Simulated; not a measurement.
# TbPd2B2, a composed functional: a self-consistent calculation at fixed positions

Program: an electronic-structure code (development build), plane waves with its own PAW datasets. The cell is a known structure type with other elements put in, at an estimated volume. It was generated, and needn't be a real material.

## Input

Lengths are in Å, energies in eV and positions fractional. Keys for the starting density, mixing and convergence are left out.

```yaml
crystal:
  lattice:
    - [0.0, 3.785747, 0.0]
    - [3.785747, 0.0, 0.0]
    - [1.892874, 1.892874, -4.61222]
  atoms:
    - { symbol: Tb, position: [0.0, 0.0, 0.0] }
    - { symbol: Pd, position: [0.75, 0.25, 0.5] }
    - { symbol: Pd, position: [0.25, 0.75, 0.5] }
    - { symbol: B, position: [0.383, 0.383, 0.234] }
    - { symbol: B, position: [0.617, 0.617, 0.766] }
kpoints:
  mp_grid: { grid: [5, 5, 4], shift: [0.5, 0.5, 0.0] }
magnetization:
  spin_polarized: false
scf:
  occupations: { method: gaussian, width: 0.0177 }
  lower_state_search: "off"
hamiltonian:
  pseudopotentials: { kind: paw }
  xc: { exchange: rpbe, correlation: none }
basis:
  ecutwfc: 420
```

## Result

- Free energy: -23979.1354 eV per cell, -4795.8271 eV per atom (its zero depends on the PAW datasets)
- Energy extrapolated to zero smearing: -23979.1345 eV per cell
- Valence electrons: 61
- k-points at the start of the run: 33
- Spin: not polarised

Electrons near each atom are the smooth valence density's integral over a sphere (radii in Å: Tb 1.40, Pd 1.40, B 1.15). The spheres may overlap, only waves up to 11 Å⁻¹ are summed, and the values aren't ionic charges.

| Atom | Electrons |
|---|---|
| Tb 1 | 16.99 |
| Pd 2 | 17.73 |
| Pd 3 | 17.73 |
| B 4 | 2.79 |
| B 5 | 2.79 |

Long-wave Fourier components of the smooth valence density, as its integral over the cell times exp(-iG·r), in electrons:

| h k l | d, Å | Re | Im |
|---|---|---|---|
| 0 0 1 | 4.612 | -14.1 | 0.00 |
| 0 1 0 | 3.502 | 10.4 | 0.00 |
| 0 1 1 | 3.502 | 10.4 | 0.00 |
| 1 0 0 | 3.502 | 10.4 | 0.00 |
| 1 0 1 | 3.502 | 10.4 | 0.00 |
| 1 1 1 | 2.677 | -8.24 | 0.00 |
| 1 -1 0 | 2.677 | -8.24 | 0.00 |
| 0 1 2 | 2.387 | 10.5 | 0.00 |
| 1 0 2 | 2.387 | 10.5 | 0.00 |
| 0 1 -1 | 2.387 | 10.5 | 0.00 |
| 1 0 -1 | 2.387 | 10.5 | 0.00 |
| 1 1 0 | 2.315 | 27.3 | 0.00 |
| 1 1 2 | 2.315 | 27.3 | 0.00 |
| 1 -1 1 | 2.315 | 27.3 | 0.00 |

A later search on this cell and these settings reached a state 35 meV per atom lower, so the state above isn't the ground state.
